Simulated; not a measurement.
# Au2Ta, BLYP: a self-consistent calculation at fixed positions

Program: an electronic-structure code (development build), plane waves with its own PAW datasets. The cell is a known structure type with other elements put in, then strained and with its atoms displaced. It was generated, and needn't be a real material.

## Input

Lengths are in Å, energies in eV and positions fractional. Keys for the starting density, mixing and convergence are left out.

```yaml
crystal:
  lattice:
    - [0.116109, 0.035739, 3.999634]
    - [3.180267, 0.163438, 0.088721]
    - [1.769025, 4.622418, -1.915866]
  atoms:
    - { symbol: Au, position: [0.316381, 0.624183, 0.703257] }
    - { symbol: Au, position: [0.633411, 0.393063, 0.29408] }
    - { symbol: Ta, position: [0.97481, 0.976542, 0.022513] }
kpoints:
  mp_grid: { grid: [5, 6, 4], shift: [0.0, 0.5, 0.0] }
magnetization:
  spin_polarized: false
scf:
  occupations: { method: methfessel_paxton, width: 0.0463 }
  lower_state_search: "off"
hamiltonian:
  pseudopotentials: { kind: paw }
  xc: blyp
basis:
  ecutwfc: 420
```

## Result

- Free energy: -36307.6390 eV per cell, -12102.5463 eV per atom (its zero depends on the PAW datasets)
- Energy extrapolated to zero smearing: -36307.6389 eV per cell
- Valence electrons: 51
- k-points at the start of the run: 60
- Spin: not polarised

Electrons near each atom are the smooth valence density's integral over a sphere (radii in Å: Au 1.40, Ta 1.40). The spheres may overlap, only waves up to 11 Å⁻¹ are summed, and the values aren't ionic charges.

| Atom | Electrons |
|---|---|
| Au 1 | 17.90 |
| Au 2 | 17.98 |
| Ta 3 | 11.01 |

Long-wave Fourier components of the smooth valence density, as its integral over the cell times exp(-iG·r), in electrons:

| h k l | d, Å | Re | Im |
|---|---|---|---|
| 0 0 1 | 4.540 | 0.69 | -1.39 |
| 1 0 0 | 3.674 | -6.71 | -1.07 |
| 1 0 -1 | 3.639 | -9.89 | -0.26 |
| 0 1 1 | 3.087 | -3.56 | 0.50 |
| 0 1 0 | 2.897 | -10.9 | 1.86 |
| 1 1 0 | 2.550 | 23.9 | 3.52 |
| 1 0 1 | 2.428 | 22.6 | 3.04 |
| 1 -1 -1 | 2.416 | 22.6 | 4.43 |
| 1 0 -2 | 2.397 | 20.9 | 4.41 |
| 1 1 1 | 2.315 | -4.75 | -0.29 |
| 0 1 2 | 2.308 | 21.7 | -1.25 |
| 0 0 2 | 2.270 | -10.2 | -1.51 |
| 1 -1 -2 | 2.197 | -2.60 | -0.10 |
| 1 1 -1 | 2.142 | 3.37 | 1.70 |

This state isn't known to be the ground state.
